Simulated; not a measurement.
# Si2Nd2Al3, PBE: a self-consistent calculation at fixed positions

Program: an electronic-structure code (development build), plane waves with its own PAW datasets. The cell is a known structure type with other elements put in, then strained and with its atoms displaced. It was generated, and needn't be a real material.

## Input

Lengths are in Å, energies in eV and positions fractional. Keys for the starting density, mixing and convergence are left out.

```yaml
crystal:
  lattice:
    - [0.0014, 4.068027, -0.001716]
    - [5.109423, -2.032251, 0.004545]
    - [1.264806, 0.003189, -6.482282]
  atoms:
    - { symbol: Si, position: [0.113434, 0.216001, 0.314272] }
    - { symbol: Si, position: [0.018245, 0.863472, 0.627749] }
    - { symbol: Nd, position: [0.620955, 0.248194, 0.67708] }
    - { symbol: Nd, position: [0.381318, 0.751931, 0.324713] }
    - { symbol: Al, position: [0.999096, 0.021147, 0.010712] }
    - { symbol: Al, position: [0.229751, 0.581937, 0.937764] }
    - { symbol: Al, position: [0.723019, 0.398937, 0.155194] }
kpoints:
  mp_grid: { grid: [5, 4, 3], shift: [0.0, 0.5, 0.0] }
magnetization:
  spin_polarized: false
scf:
  occupations: { method: fermi_dirac }
  lower_state_search: "off"
hamiltonian:
  pseudopotentials: { kind: paw }
  xc: pbe
basis:
  ecutwfc: 420
```

## Result

- Free energy: -17544.8448 eV per cell, -2506.4064 eV per atom (its zero depends on the PAW datasets)
- Energy extrapolated to zero smearing: -17544.3176 eV per cell
- Valence electrons: 45
- k-points at the start of the run: 30
- Spin: not polarised

Electrons near each atom are the smooth valence density's integral over a sphere (radii in Å: Si 1.40, Nd 1.40, Al 1.40). The spheres may overlap, only waves up to 11 Å⁻¹ are summed, and the values aren't ionic charges.

| Atom | Electrons |
|---|---|
| Si 1 | 3.73 |
| Si 2 | 3.45 |
| Nd 3 | 11.64 |
| Nd 4 | 11.75 |
| Al 5 | 2.18 |
| Al 6 | 2.23 |
| Al 7 | 2.47 |

Long-wave Fourier components of the smooth valence density, as its integral over the cell times exp(-iG·r), in electrons:

| h k l | d, Å | Re | Im |
|---|---|---|---|
| 0 0 1 | 6.483 | -8.40 | -1.70 |
| 0 1 0 | 5.016 | 1.32 | -0.94 |
| 0 1 1 | 4.394 | 11.1 | 0.62 |
| 1 0 0 | 3.771 | -7.97 | -1.36 |
| 1 -1 0 | 3.769 | -9.28 | -0.31 |
| 0 1 -1 | 3.645 | -12.8 | -1.19 |
| 1 0 1 | 3.367 | -4.72 | 0.41 |
| 1 -1 -1 | 3.364 | -6.88 | 1.27 |
| 0 0 2 | 3.242 | -8.70 | -0.57 |
| 1 -1 1 | 3.163 | 13.3 | 0.23 |
| 1 0 -1 | 3.161 | 12.4 | 0.14 |
| 0 1 2 | 2.996 | -9.09 | 0.48 |
| 1 1 0 | 2.584 | 7.47 | -0.30 |
| 1 -2 0 | 2.583 | 7.52 | -0.02 |

This state isn't known to be the ground state.
